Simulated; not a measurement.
# YTl, a composed functional: a self-consistent calculation at fixed positions

Program: an electronic-structure code (development build), plane waves with its own PAW datasets. The cell is a known structure type with other elements put in, then strained and with its atoms displaced. It was generated, and needn't be a real material.

## Input

Lengths are in Å, energies in eV and positions fractional. Keys for the starting density, mixing and convergence are left out.

```yaml
crystal:
  lattice:
    - [0.007973, 3.022338, 3.055826]
    - [3.052577, 0.019115, 3.044684]
    - [3.059884, 3.018503, 0.011808]
  atoms:
    - { symbol: "Y", position: [0.495202, 0.53743, 0.458817] }
    - { symbol: Tl, position: [0.053639, 0.011785, 0.958464] }
kpoints:
  mp_grid: { grid: [5, 5, 5], shift: [0.5, 0.0, 0.0] }
magnetization:
  spin_polarized: false
scf:
  occupations: { method: fermi_dirac }
  lower_state_search: "off"
hamiltonian:
  pseudopotentials: { kind: paw }
  xc: { exchange: b88, correlation: lda }
basis:
  ecutwfc: 420
```

## Result

- Free energy: -15488.9426 eV per cell, -7744.4713 eV per atom (its zero depends on the PAW datasets)
- Energy extrapolated to zero smearing: -15488.8955 eV per cell
- Valence electrons: 24
- k-points at the start of the run: 63
- Spin: not polarised

Electrons near each atom are the smooth valence density's integral over a sphere (radii in Å: Y 1.40, Tl 1.40). The spheres may overlap, only waves up to 11 Å⁻¹ are summed, and the values aren't ionic charges.

| Atom | Electrons |
|---|---|
| Y 1 | 8.94 |
| Tl 2 | 11.58 |

Long-wave Fourier components of the smooth valence density, as its integral over the cell times exp(-iG·r), in electrons:

| h k l | d, Å | Re | Im |
|---|---|---|---|
| 1 1 1 | 3.520 | 1.83 | -1.55 |
| 1 0 0 | 3.508 | 1.47 | -2.88 |
| 0 0 1 | 3.502 | 1.84 | 0.51 |
| 0 1 0 | 3.491 | 2.05 | 0.84 |
| 0 1 1 | 3.052 | 12.2 | 1.45 |
| 1 1 0 | 3.044 | 11.6 | -3.90 |
| 1 0 1 | 3.011 | 11.9 | 0.94 |
| 1 2 1 | 2.156 | 7.46 | -1.56 |
| 1 0 -1 | 2.155 | 6.80 | -3.17 |
| 1 1 2 | 2.149 | 7.40 | 1.49 |
| 2 1 1 | 2.149 | 7.07 | -1.72 |
| 1 -1 0 | 2.138 | 7.26 | -0.24 |
| 0 1 -1 | 2.133 | 6.86 | -2.93 |
| 1 2 2 | 1.842 | 0.72 | -0.10 |

This state isn't known to be the ground state.
